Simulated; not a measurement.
# LuKS2, PBE with spin-orbit coupling: a self-consistent calculation at fixed positions

Program: an electronic-structure code (development build), plane waves with its own PAW datasets. The cell is strained, with displaced atoms. It was generated, and needn't be a real material.

## Input

Lengths are in Å, energies in eV and positions fractional. Keys for the starting density, mixing and convergence are left out.

```yaml
crystal:
  lattice:
    - [4.048679, 0.008622, 0.000751]
    - [-2.016872, 3.348785, 0.049806]
    - [-2.020464, 1.22036, 7.359854]
  atoms:
    - { symbol: Lu, position: [0.519655, 0.527833, 0.49215] }
    - { symbol: K, position: [0.990122, 0.003174, 0.004288] }
    - { symbol: S, position: [0.235447, 0.771111, 0.696862] }
    - { symbol: S, position: [0.784003, 0.236462, 0.302244] }
kpoints:
  mp_grid: { grid: [5, 6, 3], shift: [0.0, 0.5, 0.5] }
magnetization:
  noncollinear: true
  spin_orbit: true
scf:
  occupations: { method: fermi_dirac, width: 0.0114 }
hamiltonian:
  pseudopotentials: { kind: paw_fr }
  xc: pbe
basis:
  ecutwfc: 420
```

## Result

- Free energy: -18098.8329 eV per cell, -4524.7082 eV per atom (its zero depends on the PAW datasets)
- Energy extrapolated to zero smearing: -18098.8329 eV per cell
- Valence electrons: 46
- k-points at the start of the run: 45
- Spin: spinor wavefunctions, with every site's spin moment under 0.01 μB

Electrons near each atom are the smooth valence density's integral over a sphere (radii in Å: Lu 1.40, K 1.40, S 1.32). The spheres may overlap, only waves up to 11 Å⁻¹ are summed, and the values aren't ionic charges.

| Atom | Electrons |
|---|---|
| Lu 1 | 22.85 |
| K 2 | 7.87 |
| S 3 | 5.39 |
| S 4 | 5.46 |

Long-wave Fourier components of the smooth valence density, as its integral over the cell times exp(-iG·r), in electrons:

| h k l | d, Å | Re | Im |
|---|---|---|---|
| 0 0 1 | 7.341 | -18.6 | -1.33 |
| 0 0 2 | 3.671 | 19.1 | 1.52 |
| 1 0 0 | 3.438 | -11.6 | 2.57 |
| 1 -1 -1 | 3.425 | -12.3 | 0.55 |
| 0 1 0 | 3.299 | -11.6 | 3.01 |
| 1 0 -1 | 3.297 | 17.1 | -2.23 |
| 1 -1 0 | 3.286 | 17.4 | 1.61 |
| 0 1 1 | 3.233 | 17.2 | -2.38 |
| 1 0 1 | 2.958 | 26.7 | -1.36 |
| 1 -1 -2 | 2.949 | 26.8 | -0.34 |
| 0 1 -1 | 2.826 | 25.2 | -3.75 |
| 1 0 -2 | 2.707 | -9.03 | 3.94 |
| 0 1 2 | 2.706 | -9.23 | 0.87 |
| 1 -1 1 | 2.701 | -9.02 | -1.45 |

This state isn't known to be the ground state.
